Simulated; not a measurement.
# B4As4, PBE: a self-consistent calculation at fixed positions

Program: an electronic-structure code (development build), plane waves with its own PAW datasets. The cell is strained, with displaced atoms. It was generated, and needn't be a real material.

## Input

Lengths are in Å, energies in eV and positions fractional. Keys for the starting density, mixing and convergence are left out.

```yaml
crystal:
  lattice:
    - [-2.380986, 4.817779, 2.36491]
    - [2.490314, -2.408136, 4.83764]
    - [2.431641, 2.417266, 0.033902]
  atoms:
    - { symbol: B, position: [0.03235, 0.004934, 0.003994] }
    - { symbol: B, position: [0.990581, 0.495966, 0.468082] }
    - { symbol: B, position: [0.514294, 0.760814, 0.744951] }
    - { symbol: B, position: [0.484662, 0.283339, 0.252018] }
    - { symbol: As, position: [0.08377, 0.219877, 0.417249] }
    - { symbol: As, position: [0.126347, 0.703336, 0.936881] }
    - { symbol: As, position: [0.632737, 0.926967, 0.179271] }
    - { symbol: As, position: [0.633544, 0.428126, 0.706933] }
kpoints:
  mp_grid: { grid: [3, 3, 6], shift: [0.5, 0.5, 0.0] }
magnetization:
  spin_polarized: false
scf:
  occupations: { method: fermi_dirac }
  lower_state_search: "off"
hamiltonian:
  pseudopotentials: { kind: paw }
  xc: pbe
basis:
  ecutwfc: 420
```

## Result

- Free energy: -20046.0234 eV per cell, -2505.7529 eV per atom (its zero depends on the PAW datasets)
- Energy extrapolated to zero smearing: -20046.0222 eV per cell
- Valence electrons: 72
- k-points at the start of the run: 28
- Spin: not polarised

Electrons near each atom are the smooth valence density's integral over a sphere (radii in Å: B 1.15, As 1.40). The spheres may overlap, only waves up to 11 Å⁻¹ are summed, and the values aren't ionic charges.

| Atom | Electrons |
|---|---|
| B 1 | 3.00 |
| B 2 | 3.31 |
| B 3 | 2.99 |
| B 4 | 2.87 |
| As 5 | 14.69 |
| As 6 | 14.50 |
| As 7 | 14.42 |
| As 8 | 14.65 |

Long-wave Fourier components of the smooth valence density, as its integral over the cell times exp(-iG·r), in electrons:

| h k l | d, Å | Re | Im |
|---|---|---|---|
| 0 1 0 | 5.842 | -1.71 | -0.32 |
| 1 0 0 | 5.510 | 2.83 | 3.17 |
| 1 -1 0 | 4.449 | -2.10 | 3.22 |
| 1 1 0 | 3.677 | 1.45 | -1.43 |
| 1 0 1 | 3.280 | -2.74 | -3.93 |
| 0 0 1 | 3.267 | 2.21 | -0.88 |
| 0 1 1 | 2.948 | 1.61 | 2.14 |
| 0 2 0 | 2.921 | -5.08 | 7.14 |
| 1 -1 1 | 2.906 | 7.59 | -5.86 |
| 1 1 1 | 2.816 | 4.82 | 38.0 |
| 1 -2 0 | 2.809 | 0.59 | 36.5 |
| 0 1 -1 | 2.764 | 7.22 | 36.7 |
| 2 0 0 | 2.755 | 7.41 | -36.9 |
| 2 -1 0 | 2.696 | -0.69 | 5.22 |

This state isn't known to be the ground state.
